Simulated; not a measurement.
# SCs2, PBE: a self-consistent calculation at fixed positions

Program: an electronic-structure code (development build), plane waves with its own PAW datasets. The cell is a known structure type with other elements put in, then strained and with its atoms displaced. It was generated, and needn't be a real material.

## Input

Lengths are in Å, energies in eV and positions fractional. Keys for the starting density, mixing and convergence are left out.

```yaml
crystal:
  lattice:
    - [-0.035779, 3.859885, 3.862208]
    - [3.856851, -0.034318, 3.860747]
    - [3.826568, 3.828141, -0.004035]
  atoms:
    - { symbol: S, position: [0.970219, 0.016322, 0.988176] }
    - { symbol: Cs, position: [0.271, 0.247475, 0.251952] }
    - { symbol: Cs, position: [0.741722, 0.747472, 0.744604] }
kpoints:
  mp_grid: { grid: [4, 4, 4], shift: [0.0, 0.0, 0.5] }
magnetization:
  spin_polarized: false
scf:
  occupations: { method: fermi_dirac }
  lower_state_search: "off"
hamiltonian:
  pseudopotentials: { kind: paw }
  xc: pbe
basis:
  ecutwfc: 420
```

## Result

- Free energy: -12246.3469 eV per cell, -4082.1156 eV per atom (its zero depends on the PAW datasets)
- Energy extrapolated to zero smearing: -12246.3469 eV per cell
- Valence electrons: 24
- k-points at the start of the run: 32
- Spin: not polarised

Electrons near each atom are the smooth valence density's integral over a sphere (radii in Å: S 1.32, Cs 1.40). The spheres may overlap, only waves up to 11 Å⁻¹ are summed, and the values aren't ionic charges.

| Atom | Electrons |
|---|---|
| S 1 | 5.31 |
| Cs 2 | 6.73 |
| Cs 3 | 6.73 |

Long-wave Fourier components of the smooth valence density, as its integral over the cell times exp(-iG·r), in electrons:

| h k l | d, Å | Re | Im |
|---|---|---|---|
| 1 0 0 | 4.485 | 3.52 | 0.89 |
| 0 1 0 | 4.483 | 4.54 | -0.47 |
| 0 0 1 | 4.436 | 4.28 | 0.33 |
| 1 1 1 | 4.430 | 5.68 | 0.70 |
| 1 1 0 | 3.864 | -5.11 | 0.53 |
| 1 0 1 | 3.861 | -5.20 | 1.23 |
| 0 1 1 | 3.859 | -5.13 | -0.34 |
| 1 -1 0 | 2.753 | 6.99 | 0.38 |
| 1 0 -1 | 2.732 | 6.95 | 0.01 |
| 0 1 -1 | 2.732 | 6.94 | -0.36 |
| 2 1 1 | 2.730 | 6.72 | 0.50 |
| 1 2 1 | 2.728 | 6.92 | 0.13 |
| 1 1 2 | 2.706 | 6.71 | 0.49 |
| 1 -1 1 | 2.339 | 0.98 | 0.51 |

This state isn't known to be the ground state.
